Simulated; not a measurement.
# Se2Lu2InNaS2, a composed functional: a self-consistent calculation at fixed positions

Program: an electronic-structure code (development build), plane waves with its own PAW datasets. The cell is a stack of two films. It was generated, and needn't be a real material.

## Input

Lengths are in Å, energies in eV and positions fractional. Keys for the starting density, mixing and convergence are left out.

```yaml
crystal:
  lattice:
    - [3.684345, 0.040575, 0.006828]
    - [1.877309, 3.388518, 0.01383]
    - [0.023698, 0.041741, 13.460229]
  atoms:
    - { symbol: Se, position: [0.019667, 0.047149, 0.077338] }
    - { symbol: Se, position: [0.508536, 0.342011, 0.295775] }
    - { symbol: Lu, position: [0.792475, 0.626584, 0.167257] }
    - { symbol: Lu, position: [0.160871, 0.958914, 0.459214] }
    - { symbol: In, position: [0.879605, 0.081508, 0.678835] }
    - { symbol: Na, position: [0.277534, 0.286751, 0.922834] }
    - { symbol: S, position: [0.07465, 0.451541, 0.563095] }
    - { symbol: S, position: [0.545645, 0.69594, 0.772438] }
kpoints:
  mp_grid: { grid: [6, 5, 2], shift: [0.5, 0.5, 0.0] }
magnetization:
  spin_polarized: false
scf:
  occupations: { method: fermi_dirac }
  lower_state_search: "off"
hamiltonian:
  pseudopotentials: { kind: paw }
  xc: { exchange: { b88: 0.74, slater: 0.26 }, correlation: pbesol }
basis:
  ecutwfc: 420
```

## Result

- Free energy: -49127.2320 eV per cell, -6140.9040 eV per atom (its zero depends on the PAW datasets)
- Energy extrapolated to zero smearing: -49127.1799 eV per cell
- Valence electrons: 116
- k-points at the start of the run: 30
- Spin: not polarised

Electrons near each atom are the smooth valence density's integral over a sphere (radii in Å: Se 1.40, Lu 1.40, In 1.40, Na 1.40, S 1.32). The spheres may overlap, only waves up to 11 Å⁻¹ are summed, and the values aren't ionic charges.

| Atom | Electrons |
|---|---|
| Se 1 | 15.51 |
| Se 2 | 15.21 |
| Lu 3 | 23.34 |
| Lu 4 | 23.13 |
| In 5 | 11.70 |
| Na 6 | 8.30 |
| S 7 | 5.70 |
| S 8 | 5.43 |

Long-wave Fourier components of the smooth valence density, as its integral over the cell times exp(-iG·r), in electrons:

| h k l | d, Å | Re | Im |
|---|---|---|---|
| 0 0 1 | 13.460 | -4.25 | -26.3 |
| 0 0 2 | 6.730 | 0.43 | -17.0 |
| 0 0 3 | 4.487 | -16.7 | -13.3 |
| 0 1 0 | 3.368 | 11.2 | -4.31 |
| 0 0 4 | 3.365 | -0.54 | 19.6 |
| 0 1 1 | 3.272 | -7.81 | 9.76 |
| 0 1 -1 | 3.262 | -19.2 | -12.2 |
| 1 1 0 | 3.261 | 13.4 | -14.4 |
| 1 0 0 | 3.203 | 18.6 | -0.43 |
| 1 1 1 | 3.174 | -23.4 | 3.33 |
| 1 1 -1 | 3.165 | -14.8 | -0.57 |
| 1 0 1 | 3.116 | 8.97 | 16.5 |
| 1 0 -1 | 3.116 | -8.82 | 12.6 |
| 0 1 2 | 3.019 | 37.6 | 0.82 |

This state isn't known to be the ground state.
